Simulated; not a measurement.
# W4Y2Cu2O16, a composed functional: a self-consistent calculation at fixed positions

Program: an electronic-structure code (development build), plane waves with its own PAW datasets. The cell is disordered. It was generated, and needn't be a real material.

## Input

Lengths are in Å, energies in eV and positions fractional. Keys for the starting density, mixing and convergence are left out.

```yaml
crystal:
  lattice:
    - [6.769665, -1.918125, -0.291667]
    - [-0.273454, 6.770755, 0.09563]
    - [-0.01714, 0.486686, 7.027738]
  atoms:
    - { symbol: W, position: [0.011559, 0.071353, 0.113658] }
    - { symbol: W, position: [0.371121, 0.55887, 0.287437] }
    - { symbol: W, position: [0.2741, 0.750403, 0.626325] }
    - { symbol: W, position: [0.653099, 0.986905, 0.830555] }
    - { symbol: "Y", position: [0.509265, 0.189784, 0.157252] }
    - { symbol: "Y", position: [0.841885, 0.614107, 0.88523] }
    - { symbol: Cu, position: [0.399965, 0.402177, 0.784786] }
    - { symbol: Cu, position: [0.944059, 0.441645, 0.27008] }
    - { symbol: O, position: [0.121453, 0.378909, 0.609065] }
    - { symbol: O, position: [0.371089, 0.815669, 0.030057] }
    - { symbol: O, position: [0.74326, 0.893764, 0.532312] }
    - { symbol: O, position: [0.876678, 0.200159, 0.596946] }
    - { symbol: O, position: [0.803299, 0.111227, 0.362794] }
    - { symbol: O, position: [0.185942, 0.911098, 0.902709] }
    - { symbol: O, position: [0.570452, 0.042051, 0.4979] }
    - { symbol: O, position: [0.976421, 0.848119, 0.571656] }
    - { symbol: O, position: [0.163259, 0.427485, 0.97367] }
    - { symbol: O, position: [0.065888, 0.186717, 0.43638] }
    - { symbol: O, position: [0.710265, 0.338419, 0.492788] }
    - { symbol: O, position: [0.929421, 0.551605, 0.550715] }
    - { symbol: O, position: [0.948636, 0.286451, 0.834931] }
    - { symbol: O, position: [0.212458, 0.843187, 0.21189] }
    - { symbol: O, position: [0.222642, 0.029325, 0.397268] }
    - { symbol: O, position: [0.438532, 0.241716, 0.508177] }
kpoints:
  mp_grid: { grid: [3, 3, 3], shift: [0.0, 0.5, 0.5] }
magnetization:
  spin_polarized: false
scf:
  occupations: { method: fermi_dirac }
  lower_state_search: "off"
hamiltonian:
  pseudopotentials: { kind: paw }
  xc: { exchange: r2scan, correlation: pbe }
basis:
  ecutwfc: 500
```

## Result

- Free energy: -71586.3256 eV per cell, -2982.7636 eV per atom (its zero depends on the PAW datasets)
- Energy extrapolated to zero smearing: -71586.0150 eV per cell
- Valence electrons: 212
- k-points at the start of the run: 14
- Spin: not polarised

Electrons near each atom are the smooth valence density's integral over a sphere (radii in Å: W 1.40, Y 1.40, Cu 1.40, O 0.95). The spheres may overlap, only waves up to 11 Å⁻¹ are summed, and the values aren't ionic charges.

| Atom | Electrons |
|---|---|
| W 1 | 11.76 |
| W 2 | 11.75 |
| W 3 | 11.75 |
| W 4 | 11.90 |
| Y 5 | 8.71 |
| Y 6 | 8.61 |
| Cu 7 | 18.18 |
| Cu 8 | 18.34 |
| O 9 | 5.45 |
| O 10 | 5.47 |
| O 11 | 5.41 |
| O 12 | 5.47 |
| O 13 | 5.53 |
| O 14 | 5.48 |
| O 15 | 5.50 |
| O 16 | 5.41 |
| O 17 | 5.45 |
| O 18 | 5.42 |
| O 19 | 5.41 |
| O 20 | 5.45 |
| O 21 | 5.49 |
| O 22 | 5.47 |
| O 23 | 5.44 |
| O 24 | 5.41 |

Long-wave Fourier components of the smooth valence density, as the integral over the cell of the density times exp(-iG·r), in electrons:

| h k l | d, Å | Re | Im |
|---|---|---|---|
| 0 0 1 | 7.015 | -18.0 | 2.49 |
| 1 0 0 | 6.687 | 15.8 | -13.4 |
| 0 1 0 | 6.425 | -4.57 | -23.0 |
| 1 -1 0 | 5.568 | -20.4 | 15.7 |
| 1 0 -1 | 4.936 | -3.06 | 7.83 |
| 0 1 1 | 4.905 | -7.70 | 5.41 |
| 1 0 1 | 4.749 | -6.66 | -24.6 |
| 0 1 -1 | 4.587 | 7.59 | 9.01 |
| 1 -1 -1 | 4.567 | 14.8 | -16.0 |
| 1 -1 1 | 4.181 | 4.84 | 14.3 |
| 1 1 0 | 4.051 | 7.65 | 7.30 |
| 1 1 1 | 3.538 | -24.5 | -9.18 |
| 0 0 2 | 3.507 | -5.86 | 6.64 |
| 1 1 -1 | 3.480 | 23.2 | -0.21 |

This state isn't known to be the ground state.
